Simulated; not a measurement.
# O7SrAl2B2, r2SCAN: a self-consistent calculation at fixed positions

Program: an electronic-structure code (development build), plane waves with its own PAW datasets. The cell is a slab in vacuum. It was generated, and needn't be a real material.

## Input

Lengths are in Å, energies in eV and positions fractional. Keys for the starting density, mixing and convergence are left out.

```yaml
crystal:
  lattice:
    - [8.554796, 0.0, 0.0]
    - [1.379579, -8.316424, 0.0]
    - [0.0, 0.0, 18.85877299]
  atoms:
    - { symbol: O, position: [0.464718, 0.20202, 0.51682119] }
    - { symbol: O, position: [0.774107, 0.206798, 0.47455107] }
    - { symbol: O, position: [0.785427, 0.447082, 0.45071861] }
    - { symbol: O, position: [0.79858, 0.790894, 0.47865535] }
    - { symbol: O, position: [0.167262, 0.103569, 0.52481176] }
    - { symbol: O, position: [0.163616, 0.723217, 0.52134465] }
    - { symbol: O, position: [0.163682, 0.423235, 0.50548326] }
    - { symbol: Sr, position: [0.991897, 0.941658, 0.45386815] }
    - { symbol: Al, position: [0.660944, 0.190916, 0.53333791] }
    - { symbol: Al, position: [0.266677, 0.254614, 0.48753474] }
    - { symbol: B, position: [0.182772, 0.556888, 0.4731509] }
    - { symbol: B, position: [0.710725, 0.830942, 0.54928139] }
kpoints:
  mp_grid: { grid: [2, 2, 1], shift: [0.5, 0.0, 0.0] }
magnetization:
  spin_polarized: false
scf:
  occupations: { method: methfessel_paxton, width: 0.0356 }
  lower_state_search: "off"
hamiltonian:
  pseudopotentials: { kind: paw }
  xc: r2scan
efield:
  axis: 3
  dipole_correction: true
basis:
  ecutwfc: 500
```

## Result

- Free energy: -8917.2678 eV per cell, -743.1056 eV per atom (its zero depends on the PAW datasets)
- Energy extrapolated to zero smearing: -8917.2682 eV per cell
- Valence electrons: 64
- k-points at the start of the run: 2
- Spin: not polarised

Electrons near each atom are the smooth valence density's integral over a sphere (radii in Å: O 0.95, Sr 1.40, Al 1.40, B 1.15). The spheres may overlap, only waves up to 11 Å⁻¹ are summed, and the values aren't ionic charges.

| Atom | Electrons |
|---|---|
| O 1 | 5.80 |
| O 2 | 5.72 |
| O 3 | 5.15 |
| O 4 | 5.62 |
| O 5 | 5.58 |
| O 6 | 5.47 |
| O 7 | 5.99 |
| Sr 8 | 8.03 |
| Al 9 | 4.18 |
| Al 10 | 4.18 |
| B 11 | 3.60 |
| B 12 | 2.48 |

Long-wave Fourier components of the smooth valence density, as the integral over the cell of the density times exp(-iG·r), in electrons:

| h k l | d, Å | Re | Im |
|---|---|---|---|
| 0 0 1 | 18.859 | -61.9 | -2.84 |
| 0 0 2 | 9.429 | 56.1 | 5.22 |
| 1 0 0 | 8.440 | 14.7 | 0.98 |
| 0 1 0 | 8.316 | 5.50 | -5.94 |
| 1 0 1 | 7.703 | -10.1 | -3.73 |
| 1 0 -1 | 7.703 | -18.2 | 2.67 |
| 0 1 1 | 7.609 | -5.04 | 6.66 |
| 0 1 -1 | 7.609 | -5.37 | 5.21 |
| 1 1 0 | 6.477 | 1.14 | 11.4 |
| 1 0 2 | 6.289 | 4.72 | 5.17 |
| 1 0 -2 | 6.289 | 20.4 | -6.55 |
| 0 0 3 | 6.286 | -47.6 | -6.77 |
| 0 1 2 | 6.237 | 4.01 | -7.18 |
| 0 1 -2 | 6.237 | 4.78 | -4.61 |

This state isn't known to be the ground state.
